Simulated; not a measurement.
# Se2, r2SCAN: a self-consistent calculation at fixed positions

Program: an electronic-structure code (development build), plane waves with its own PAW datasets. The cell is a known structure type with other elements put in, then strained and with its atoms displaced. It was generated, and needn't be a real material.

## Input

Lengths are in Å, energies in eV and positions fractional. Keys for the starting density, mixing and convergence are left out.

```yaml
crystal:
  lattice:
    - [3.483641, 0.016958, 0.016754]
    - [0.016958, 3.43505, 0.030751]
    - [0.016754, 0.030751, 3.389654]
  atoms:
    - { symbol: Se, position: [0.041827, 0.976606, 0.026163] }
    - { symbol: Se, position: [0.561137, 0.511653, 0.484733] }
kpoints:
  mp_grid: { grid: [5, 5, 5], shift: [0.5, 0.5, 0.0] }
magnetization:
  spin_polarized: false
scf:
  occupations: { method: fermi_dirac }
  lower_state_search: "off"
hamiltonian:
  pseudopotentials: { kind: paw }
  xc: r2scan
basis:
  ecutwfc: 500
```

## Result

- Free energy: -10954.8335 eV per cell, -5477.4167 eV per atom (its zero depends on the PAW datasets)
- Energy extrapolated to zero smearing: -10954.7970 eV per cell
- Valence electrons: 32
- k-points at the start of the run: 63
- Spin: not polarised

Electrons near each atom are the smooth valence density's integral over a sphere (radii in Å: Se 1.40). The spheres may overlap, only waves up to 11 Å⁻¹ are summed, and the values aren't ionic charges.

| Atom | Electrons |
|---|---|
| Se 1 | 14.73 |
| Se 2 | 14.73 |

Long-wave Fourier components of the smooth valence density, as its integral over the cell times exp(-iG·r), in electrons:

| h k l | d, Å | Re | Im |
|---|---|---|---|
| 1 0 0 | 3.483 | 0.46 | 1.36 |
| 0 1 0 | 3.434 | -0.10 | 2.57 |
| 0 0 1 | 3.389 | -0.10 | -3.02 |
| 1 1 0 | 2.458 | 17.7 | -5.21 |
| 1 0 1 | 2.441 | 17.4 | -6.49 |
| 0 1 1 | 2.434 | 18.5 | 0.05 |
| 1 -1 0 | 2.434 | 17.3 | -6.53 |
| 1 0 -1 | 2.417 | 17.4 | -5.17 |
| 0 1 -1 | 2.391 | 17.7 | 1.26 |
| 1 1 1 | 2.008 | 0.20 | 0.60 |
| 1 -1 -1 | 1.983 | 0.40 | 1.17 |
| 1 -1 1 | 1.971 | -1.05 | -2.51 |
| 1 1 -1 | 1.971 | 1.13 | 4.38 |
| 2 0 0 | 1.742 | 10.6 | -8.00 |

This state isn't known to be the ground state.
